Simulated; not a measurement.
# BiCm, r2SCANh: a self-consistent calculation at fixed positions

Program: an electronic-structure code (development build), plane waves with its own PAW datasets. The cell matches entry 1527406 of the Crystallography Open Database, at 1.042 times its volume per atom.

## Input

Lengths are in Å, energies in eV and positions fractional. Keys for the starting density, mixing and convergence are left out.

```yaml
crystal:
  lattice:
    - [0.0, 3.207205, 3.207205]
    - [3.207205, 0.0, 3.207205]
    - [3.207205, 3.207205, 0.0]
  atoms:
    - { symbol: Bi, position: [0.0, 0.0, 0.0] }
    - { symbol: Cm, position: [0.5, 0.5, 0.5] }
kpoints:
  mp_grid: { grid: [3, 3, 3], shift: [0, 0, 0] }
magnetization:
  spin_polarized: false
scf:
  occupations: { method: gaussian, width: 0.0491 }
hamiltonian:
  pseudopotentials: { kind: paw }
  xc: r2scanh
basis:
  ecutwfc: 500
```

## Result

The hybrid ran on the mesh above. Its free energy and density were then corrected to a 5×5×5 mesh, by adding the change that an r2SCAN run showed between the two meshes.

- Free energy: -28602.4133 eV per cell, -14301.2067 eV per atom (its zero depends on the PAW datasets)
- Valence electrons: 33
- Spin: not polarised

Electrons near each atom are the smooth valence density's integral over a sphere (radii in Å: Bi 1.40, Cm 1.40). The spheres may overlap, only waves up to 11 Å⁻¹ are summed, and the values aren't ionic charges.

| Atom | Electrons |
|---|---|
| Bi 1 | 13.07 |
| Cm 2 | 15.43 |

Long-wave Fourier components of the smooth valence density, as its integral over the cell times exp(-iG·r), in electrons:

| h k l | d, Å | Re | Im |
|---|---|---|---|
| 0 0 1 | 3.703 | -1.86 | 0.00 |
| 0 1 0 | 3.703 | -1.86 | 0.00 |
| 1 0 0 | 3.703 | -1.86 | 0.00 |
| 1 1 1 | 3.703 | -1.86 | 0.00 |
| 0 1 1 | 3.207 | 18.8 | 0.00 |
| 1 0 1 | 3.207 | 18.8 | 0.00 |
| 1 1 0 | 3.207 | 18.8 | 0.00 |
| 0 1 -1 | 2.268 | 12.3 | 0.00 |
| 1 0 -1 | 2.268 | 12.3 | 0.00 |
| 1 1 2 | 2.268 | 12.3 | 0.00 |
| 1 2 1 | 2.268 | 12.3 | 0.00 |
| 1 -1 0 | 2.268 | 12.3 | 0.00 |
| 2 1 1 | 2.268 | 12.3 | 0.00 |
| 1 1 -1 | 1.934 | -1.24 | 0.00 |

This state isn't known to be the ground state.
